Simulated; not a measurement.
# SrBi2O6, a composed functional: a self-consistent calculation at fixed positions

Program: an electronic-structure code (development build), plane waves with its own PAW datasets. The cell is strained, with displaced atoms. It was generated, and needn't be a real material.

## Input

Lengths are in Å, energies in eV and positions fractional. Keys for the starting density, mixing and convergence are left out.

```yaml
crystal:
  lattice:
    - [2.757532, 4.794557, 0.012565]
    - [-2.706543, 4.765119, 0.028175]
    - [-0.015044, 0.02267, 5.159851]
  atoms:
    - { symbol: Sr, position: [0.01116, 0.012539, 0.003399] }
    - { symbol: Bi, position: [0.327826, 0.339263, 0.512205] }
    - { symbol: Bi, position: [0.6879, 0.643019, 0.50383] }
    - { symbol: O, position: [0.589536, 0.387478, 0.270532] }
    - { symbol: O, position: [0.013351, 0.637843, 0.298299] }
    - { symbol: O, position: [0.387883, 0.980638, 0.293823] }
    - { symbol: O, position: [0.008265, 0.368039, 0.732554] }
    - { symbol: O, position: [0.368419, 0.634228, 0.712767] }
    - { symbol: O, position: [0.64899, 0.98449, 0.722747] }
kpoints:
  mp_grid: { grid: [4, 4, 4], shift: [0.5, 0.5, 0.0] }
magnetization:
  spin_polarized: false
scf:
  occupations: { method: fermi_dirac, width: 0.0426 }
  lower_state_search: "off"
hamiltonian:
  pseudopotentials: { kind: paw }
  xc:
    exchange: { pbe: { weight: 1.0, kappa: 0.681, mu: 0.2247 } }
    correlation: { pbe: { weight: 1.0, beta: 0.0846 } }
basis:
  ecutwfc: 420
```

## Result

- Free energy: -31711.8096 eV per cell, -3523.5344 eV per atom (its zero depends on the PAW datasets)
- Energy extrapolated to zero smearing: -31711.8096 eV per cell
- Valence electrons: 76
- k-points at the start of the run: 32
- Spin: not polarised

Electrons near each atom are the smooth valence density's integral over a sphere (radii in Å: Sr 1.40, Bi 1.40, O 0.95). The spheres may overlap, only waves up to 11 Å⁻¹ are summed, and the values aren't ionic charges.

| Atom | Electrons |
|---|---|
| Sr 1 | 8.07 |
| Bi 2 | 13.42 |
| Bi 3 | 13.33 |
| O 4 | 5.70 |
| O 5 | 5.73 |
| O 6 | 5.69 |
| O 7 | 5.76 |
| O 8 | 5.72 |
| O 9 | 5.66 |

Long-wave Fourier components of the smooth valence density, as its integral over the cell times exp(-iG·r), in electrons:

| h k l | d, Å | Re | Im |
|---|---|---|---|
| 0 0 1 | 5.160 | -22.3 | 1.23 |
| 1 1 0 | 4.779 | -7.48 | 0.30 |
| 1 0 0 | 4.766 | -7.30 | -1.02 |
| 0 1 0 | 4.722 | -9.79 | 0.66 |
| 1 1 1 | 3.522 | 15.7 | -2.66 |
| 1 0 -1 | 3.502 | 14.4 | -1.24 |
| 0 1 1 | 3.500 | 17.1 | -1.51 |
| 1 0 1 | 3.499 | 13.2 | 1.39 |
| 1 1 -1 | 3.491 | 14.6 | 0.12 |
| 0 1 -1 | 3.467 | 15.1 | -1.06 |
| 2 1 0 | 2.765 | 5.33 | -1.98 |
| 1 2 0 | 2.740 | 5.74 | -0.48 |
| 1 -1 0 | 2.732 | 7.32 | 0.34 |
| 0 0 2 | 2.580 | -4.80 | -0.12 |

This state isn't known to be the ground state.
